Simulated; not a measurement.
# Np4, PBEsol with spin-orbit coupling: a self-consistent calculation at fixed positions

Program: an electronic-structure code (development build), plane waves with its own PAW datasets. The cell matches entry 9008586 of the Crystallography Open Database, at 1.000 times its volume per atom.

## Input

Lengths are in Å, energies in eV and positions fractional. Keys for the starting density, mixing and convergence are left out.

```yaml
crystal:
  lattice:
    - [4.897, 0.0, 0.0]
    - [0.0, 4.897, 0.0]
    - [0.0, 0.0, 3.388]
  atoms:
    - { symbol: Np, position: [0.0, 0.0, 0.0] }
    - { symbol: Np, position: [0.5, 0.5, 0.0] }
    - { symbol: Np, position: [0.0, 0.5, 0.625] }
    - { symbol: Np, position: [0.5, 0.0, 0.375] }
kpoints:
  mp_grid: { grid: [4, 4, 5], shift: [0.0, 0.0, 0.5] }
magnetization:
  noncollinear: true
  spin_orbit: true
scf:
  occupations: { method: fermi_dirac }
hamiltonian:
  pseudopotentials: { kind: paw_fr }
  xc: pbesol
basis:
  ecutwfc: 420
```

## Result

- Free energy: -57862.2376 eV per cell, -14465.5594 eV per atom (its zero depends on the PAW datasets)
- Energy extrapolated to zero smearing: -57861.9890 eV per cell
- Valence electrons: 60
- k-points at the start of the run: 18
- Spin: spinor wavefunctions, with every site's spin moment under 0.01 μB

Electrons near each atom are the smooth valence density's integral over a sphere (radii in Å: Np 1.40). The spheres may overlap, only waves up to 11 Å⁻¹ are summed, and the values aren't ionic charges.

| Atom | Electrons |
|---|---|
| Np 1 | 12.71 |
| Np 2 | 12.71 |
| Np 3 | 12.70 |
| Np 4 | 12.70 |

Long-wave Fourier components of the smooth valence density, as the integral over the cell of the density times exp(-iG·r), in electrons:

| h k l | d, Å | Re | Im |
|---|---|---|---|
| 0 0 1 | 3.388 | 4.63 | 0.00 |
| 0 1 1 | 2.786 | 0.00 | -8.30 |
| 0 1 -1 | 2.786 | 0.00 | 8.30 |
| 1 0 1 | 2.786 | 0.00 | 8.30 |
| 1 0 -1 | 2.786 | 0.00 | -8.30 |
| 0 2 0 | 2.449 | 17.9 | 0.00 |
| 2 0 0 | 2.449 | 17.9 | 0.00 |
| 1 1 1 | 2.422 | 14.9 | 0.00 |
| 1 1 -1 | 2.422 | 14.9 | 0.00 |
| 1 -1 1 | 2.422 | 14.9 | 0.00 |
| 1 -1 -1 | 2.422 | 14.9 | 0.00 |
| 0 2 1 | 1.984 | 1.59 | 0.00 |
| 0 2 -1 | 1.984 | 1.59 | 0.00 |
| 2 0 1 | 1.984 | 1.59 | 0.00 |

This state isn't known to be the ground state. An open f shell has many self-consistent states, and a run often ends in a higher one.
